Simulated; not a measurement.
# HoC2, a composed functional: a self-consistent calculation at fixed positions

Program: an electronic-structure code (development build), plane waves with its own PAW datasets. The cell matches entry 1528325 of the Crystallography Open Database, at 1.046 times its volume per atom.

## Input

Lengths are in Å, energies in eV and positions fractional. Keys for the starting density, mixing and convergence are left out.

```yaml
crystal:
  lattice:
    - [0.0, 3.687515, 0.0]
    - [3.687515, 0.0, 0.0]
    - [1.843757, 1.843757, -3.112007]
  atoms:
    - { symbol: Ho, position: [0.0, 0.0, 0.0] }
    - { symbol: C, position: [0.3957, 0.3957, 0.2086] }
    - { symbol: C, position: [0.6043, 0.6043, 0.7914] }
kpoints:
  mp_grid: { grid: [6, 6, 6], shift: [0.0, 0.0, 0.5] }
magnetization:
  spin_polarized: false
scf:
  occupations: { method: fermi_dirac }
  lower_state_search: "off"
hamiltonian:
  pseudopotentials: { kind: paw }
  xc: { exchange: { rpbe: 0.58, slater: 0.42 }, correlation: pbe }
basis:
  ecutwfc: 420
```

## Result

- Free energy: -11691.6183 eV per cell, -3897.2061 eV per atom (its zero depends on the PAW datasets)
- Energy extrapolated to zero smearing: -11691.2949 eV per cell
- Valence electrons: 29
- k-points at the start of the run: 28
- Spin: not polarised

Electrons near each atom are the smooth valence density's integral over a sphere (radii in Å: Ho 1.40, C 1.06). The spheres may overlap, only waves up to 11 Å⁻¹ are summed, and the values aren't ionic charges.

| Atom | Electrons |
|---|---|
| Ho 1 | 18.98 |
| C 2 | 4.18 |
| C 3 | 4.18 |

Long-wave Fourier components of the smooth valence density, as its integral over the cell times exp(-iG·r), in electrons:

| h k l | d, Å | Re | Im |
|---|---|---|---|
| 0 1 1 | 3.172 | 10.1 | 0.00 |
| 1 0 1 | 3.172 | 10.1 | 0.00 |
| 0 1 0 | 3.172 | 10.1 | 0.00 |
| 1 0 0 | 3.172 | 10.1 | 0.00 |
| 0 0 1 | 3.112 | 14.9 | 0.00 |
| 1 1 1 | 2.607 | 16.3 | 0.00 |
| 1 -1 0 | 2.607 | 16.3 | 0.00 |
| 1 1 0 | 1.999 | 9.99 | 0.00 |
| 1 1 2 | 1.999 | 9.99 | 0.00 |
| 1 -1 1 | 1.999 | 9.99 | 0.00 |
| 1 -1 -1 | 1.999 | 9.99 | 0.00 |
| 0 2 1 | 1.844 | 10.4 | 0.00 |
| 2 0 1 | 1.844 | 10.4 | 0.00 |
| 0 1 2 | 1.808 | 8.78 | 0.00 |

This state isn't known to be the ground state.
